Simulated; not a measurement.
# Sb2Tl6S6, a composed functional: a self-consistent calculation at fixed positions

Program: an electronic-structure code (development build), plane waves with its own PAW datasets. The cell is a known structure type with other elements put in, then strained and with its atoms displaced. It was generated, and needn't be a real material.

## Input

Lengths are in Å, energies in eV and positions fractional. Keys for the starting density, mixing and convergence are left out.

```yaml
crystal:
  lattice:
    - [5.994549, 3.457649, 3.18104]
    - [-5.964738, 3.445028, 3.138246]
    - [0.003975, -6.897584, 3.154056]
  atoms:
    - { symbol: Sb, position: [0.003664, 0.998297, 0.994337] }
    - { symbol: Sb, position: [0.506518, 0.502792, 0.505245] }
    - { symbol: Tl, position: [0.461583, 0.265143, 0.913729] }
    - { symbol: Tl, position: [0.924263, 0.464642, 0.277214] }
    - { symbol: Tl, position: [0.279076, 0.906548, 0.463144] }
    - { symbol: Tl, position: [0.419655, 0.778617, 0.970069] }
    - { symbol: Tl, position: [0.778083, 0.965663, 0.412853] }
    - { symbol: Tl, position: [0.964432, 0.415424, 0.780205] }
    - { symbol: S, position: [0.584789, 0.236521, 0.257288] }
    - { symbol: S, position: [0.263432, 0.581407, 0.242575] }
    - { symbol: S, position: [0.242976, 0.265432, 0.575115] }
    - { symbol: S, position: [0.756734, 0.738575, 0.08035] }
    - { symbol: S, position: [0.741241, 0.087533, 0.764378] }
    - { symbol: S, position: [0.086275, 0.763527, 0.748266] }
kpoints:
  mp_grid: { grid: [3, 3, 3], shift: [0.5, 0.5, 0.5] }
magnetization:
  spin_polarized: false
scf:
  occupations: { method: fermi_dirac }
  lower_state_search: "off"
hamiltonian:
  pseudopotentials: { kind: paw }
  xc: { exchange: rpbe, correlation: lyp }
basis:
  ecutwfc: 420
```

## Result

- Free energy: -87082.4684 eV per cell, -6220.1763 eV per atom (its zero depends on the PAW datasets)
- Energy extrapolated to zero smearing: -87082.4376 eV per cell
- Valence electrons: 144
- k-points at the start of the run: 14
- Spin: not polarised

Electrons near each atom are the smooth valence density's integral over a sphere (radii in Å: Sb 1.40, Tl 1.40, S 1.32). The spheres may overlap, only waves up to 11 Å⁻¹ are summed, and the values aren't ionic charges.

| Atom | Electrons |
|---|---|
| Sb 1 | 12.89 |
| Sb 2 | 12.88 |
| Tl 3 | 11.28 |
| Tl 4 | 11.29 |
| Tl 5 | 11.29 |
| Tl 6 | 11.30 |
| Tl 7 | 11.29 |
| Tl 8 | 11.29 |
| S 9 | 5.28 |
| S 10 | 5.32 |
| S 11 | 5.27 |
| S 12 | 5.30 |
| S 13 | 5.30 |
| S 14 | 5.32 |

Long-wave Fourier components of the smooth valence density, as the integral over the cell of the density times exp(-iG·r), in electrons:

| h k l | d, Å | Re | Im |
|---|---|---|---|
| 1 0 0 | 7.016 | -0.17 | -0.27 |
| 0 0 1 | 6.984 | 0.68 | 0.17 |
| 0 1 0 | 6.967 | 0.54 | 0.52 |
| 1 0 -1 | 5.981 | 0.02 | -0.26 |
| 1 -1 0 | 5.979 | -2.10 | 0.46 |
| 0 1 -1 | 5.971 | 0.01 | -0.53 |
| 1 -1 1 | 4.551 | 1.08 | 0.14 |
| 1 1 -1 | 4.543 | -1.52 | -0.83 |
| 1 -1 -1 | 4.534 | -1.57 | -1.62 |
| 1 0 1 | 4.316 | 13.7 | 2.39 |
| 1 1 0 | 4.309 | 13.3 | 2.16 |
| 0 1 1 | 4.297 | 15.6 | 2.51 |
| 2 -1 0 | 3.628 | -20.9 | 8.83 |
| 2 0 -1 | 3.627 | 21.4 | -8.25 |

This state isn't known to be the ground state.
